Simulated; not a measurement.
# CaF6Ti, PBE: a self-consistent calculation at fixed positions

Program: an electronic-structure code (development build), plane waves with its own PAW datasets. The cell is disordered. It was generated, and needn't be a real material.

## Input

Lengths are in Å, energies in eV and positions fractional. Keys for the starting density, mixing and convergence are left out.

```yaml
crystal:
  lattice:
    - [6.264034, 0.336514, -0.891718]
    - [-0.374191, 5.39457, -0.11408]
    - [0.006428, -0.362156, 4.592195]
  atoms:
    - { symbol: Ca, position: [0.732034, 0.644392, 0.983479] }
    - { symbol: F, position: [0.093564, 0.931385, 0.84535] }
    - { symbol: F, position: [0.034653, 0.436277, 0.456477] }
    - { symbol: F, position: [0.178052, 0.281107, 0.82264] }
    - { symbol: F, position: [0.323839, 0.713342, 0.504581] }
    - { symbol: F, position: [0.834665, 0.984481, 0.540575] }
    - { symbol: F, position: [0.264008, 0.636366, 0.945228] }
    - { symbol: Ti, position: [0.434211, 0.198474, 0.36568] }
kpoints:
  mp_grid: { grid: [3, 4, 4], shift: [0.5, 0.5, 0.5] }
magnetization:
  spin_polarized: false
scf:
  occupations: { method: fermi_dirac }
  lower_state_search: "off"
hamiltonian:
  pseudopotentials: { kind: paw }
  xc: pbe
basis:
  ecutwfc: 420
```

## Result

- Free energy: -9156.0584 eV per cell, -1144.5073 eV per atom (its zero depends on the PAW datasets)
- Energy extrapolated to zero smearing: -9155.8504 eV per cell
- Valence electrons: 64
- k-points at the start of the run: 24
- Spin: not polarised

Electrons near each atom are the smooth valence density's integral over a sphere (radii in Å: Ca 1.40, F 0.96, Ti 1.40). The spheres may overlap, only waves up to 11 Å⁻¹ are summed, and the values aren't ionic charges.

| Atom | Electrons |
|---|---|
| Ca 1 | 8.09 |
| F 2 | 6.46 |
| F 3 | 6.53 |
| F 4 | 6.45 |
| F 5 | 6.51 |
| F 6 | 6.54 |
| F 7 | 6.47 |
| Ti 8 | 10.04 |

Long-wave Fourier components of the smooth valence density, as its integral over the cell times exp(-iG·r), in electrons:

| h k l | d, Å | Re | Im |
|---|---|---|---|
| 1 0 0 | 6.269 | 4.86 | -14.1 |
| 0 1 0 | 5.380 | -2.30 | 2.75 |
| 0 0 1 | 4.535 | -5.48 | 6.96 |
| 1 -1 0 | 4.138 | 4.17 | 3.54 |
| 1 1 0 | 4.029 | -2.76 | 5.75 |
| 1 0 -1 | 3.957 | -3.11 | -10.7 |
| 0 1 -1 | 3.657 | -0.29 | 6.13 |
| 1 0 1 | 3.445 | 6.45 | 10.4 |
| 0 1 1 | 3.305 | -10.8 | 11.1 |
| 1 1 -1 | 3.304 | -2.15 | -15.5 |
| 2 0 0 | 3.134 | -8.18 | 2.88 |
| 1 -1 -1 | 3.083 | 15.8 | -13.6 |
| 1 -1 1 | 3.031 | 3.98 | 0.39 |
| 1 1 1 | 2.786 | 5.34 | -1.48 |

This state isn't known to be the ground state.
